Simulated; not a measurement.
# CH4, revPBE: a self-consistent calculation at fixed positions

Program: an electronic-structure code (development build), plane waves with its own PAW datasets. The system is an isolated atom, molecule or cluster in a periodic box.

## Input

Lengths are in Å, energies in eV and positions fractional. Keys for the starting density, mixing and convergence are left out.

```yaml
crystal:
  lattice:
    - [10.99969, 0.0, 0.0]
    - [0.0, 11.139037, 0.0]
    - [0.0, 0.0, 11.03388]
  atoms:
    - { symbol: C, position: [0.513953583, 0.490605235, 0.479868328] }
    - { symbol: H, position: [0.429689726, 0.510291779, 0.428358288] }
    - { symbol: H, position: [0.561753686, 0.575685571, 0.491217539] }
    - { symbol: H, position: [0.483451985, 0.472109037, 0.571641712] }
    - { symbol: H, position: [0.570310274, 0.424314429, 0.446621369] }
kpoints:
  mp_grid: { grid: [1, 1, 1], shift: [0.0, 0.0, 0.0] }
magnetization:
  spin_polarized: false
scf:
  occupations: { method: fixed }
  lower_state_search: "off"
hamiltonian:
  pseudopotentials: { kind: paw }
  xc: revpbe
basis:
  ecutwfc: 420
```

## Result

- Free energy: -317.0467 eV per cell, -63.4093 eV per atom (its zero depends on the PAW datasets)
- Valence electrons: 8
- k-points at the start of the run: 1
- Spin: not polarised

Electrons near each atom are the smooth valence density's integral over a sphere (radii in Å: C 1.06, H 0.66). The spheres may overlap, only waves up to 11 Å⁻¹ are summed, and the values aren't ionic charges.

| Atom | Electrons |
|---|---|
| C 1 | 4.65 |
| H 2 | 0.85 |
| H 3 | 0.88 |
| H 4 | 0.88 |
| H 5 | 0.95 |

Long-wave Fourier components of the smooth valence density, as its integral over the cell times exp(-iG·r), in electrons:

| h k l | d, Å | Re | Im |
|---|---|---|---|
| 0 1 0 | 11.139 | -7.49 | -0.34 |
| 0 0 1 | 11.034 | -7.44 | -0.86 |
| 1 0 0 | 11.000 | -7.45 | 0.60 |
| 0 1 1 | 7.839 | 6.93 | 1.09 |
| 0 1 -1 | 7.839 | 7.01 | -0.51 |
| 1 1 0 | 7.827 | 7.02 | -0.19 |
| 1 -1 0 | 7.827 | 6.94 | -0.83 |
| 1 0 1 | 7.790 | 6.99 | 0.17 |
| 1 0 -1 | 7.790 | 6.87 | -1.36 |
| 1 1 1 | 6.384 | -6.54 | -0.54 |
| 1 1 -1 | 6.384 | -6.52 | 1.00 |
| 1 -1 1 | 6.384 | -6.55 | 0.14 |
| 1 -1 -1 | 6.384 | -6.40 | 1.44 |
| 0 2 0 | 5.569 | 6.16 | 0.60 |

This state isn't known to be the ground state.
